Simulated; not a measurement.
# BeCa3Cl3, r2SCAN: a self-consistent calculation at fixed positions

Program: an electronic-structure code (development build), plane waves with its own PAW datasets. The cell is a known structure type with other elements put in, then strained and with its atoms displaced. It was generated, and needn't be a real material.

## Input

Lengths are in Å, energies in eV and positions fractional. Keys for the starting density, mixing and convergence are left out.

```yaml
crystal:
  lattice:
    - [5.506545, -0.037183, -0.019645]
    - [-0.037183, 5.650033, 0.059193]
    - [-0.019645, 0.059193, 5.55972]
  atoms:
    - { symbol: Be, position: [0.001337, 0.006283, 0.980233] }
    - { symbol: Ca, position: [0.505326, 0.001234, 0.003854] }
    - { symbol: Ca, position: [0.990921, 0.497282, 0.992981] }
    - { symbol: Ca, position: [0.983567, 0.994072, 0.515246] }
    - { symbol: Cl, position: [0.993252, 0.484471, 0.493045] }
    - { symbol: Cl, position: [0.489008, 0.99505, 0.485047] }
    - { symbol: Cl, position: [0.490949, 0.494259, 0.994877] }
kpoints:
  mp_grid: { grid: [3, 3, 3], shift: [0.0, 0.5, 0.0] }
magnetization:
  spin_polarized: false
scf:
  occupations: { method: fermi_dirac }
  lower_state_search: "off"
hamiltonian:
  pseudopotentials: { kind: paw }
  xc: r2scan
basis:
  ecutwfc: 500
```

## Result

- Free energy: -8818.9034 eV per cell, -1259.8433 eV per atom (its zero depends on the PAW datasets)
- Energy extrapolated to zero smearing: -8818.7983 eV per cell
- Valence electrons: 53
- k-points at the start of the run: 14
- Spin: not polarised

Electrons near each atom are the smooth valence density's integral over a sphere (radii in Å: Be 1.31, Ca 1.40, Cl 1.28). The spheres may overlap, only waves up to 11 Å⁻¹ are summed, and the values aren't ionic charges.

| Atom | Electrons |
|---|---|
| Be 1 | 1.74 |
| Ca 2 | 8.49 |
| Ca 3 | 8.48 |
| Ca 4 | 8.49 |
| Cl 5 | 6.28 |
| Cl 6 | 6.29 |
| Cl 7 | 6.28 |

Long-wave Fourier components of the smooth valence density, as its integral over the cell times exp(-iG·r), in electrons:

| h k l | d, Å | Re | Im |
|---|---|---|---|
| 0 1 0 | 5.649 | 3.84 | -0.57 |
| 0 0 1 | 5.559 | 3.86 | 0.52 |
| 1 0 0 | 5.506 | 3.76 | 1.05 |
| 0 1 1 | 4.004 | -10.4 | -0.38 |
| 1 -1 0 | 3.969 | -10.4 | 0.59 |
| 1 0 -1 | 3.925 | -10.2 | -1.58 |
| 0 1 -1 | 3.921 | -10.2 | -0.25 |
| 1 1 0 | 3.917 | -10.2 | 0.00 |
| 1 0 1 | 3.898 | -10.3 | 1.13 |
| 1 -1 -1 | 3.261 | -5.35 | -1.69 |
| 1 1 1 | 3.217 | -5.53 | 1.45 |
| 1 -1 1 | 3.200 | -5.45 | 0.76 |
| 1 1 -1 | 3.187 | -5.31 | -0.96 |
| 0 2 0 | 2.824 | 26.1 | 1.53 |

This state isn't known to be the ground state.
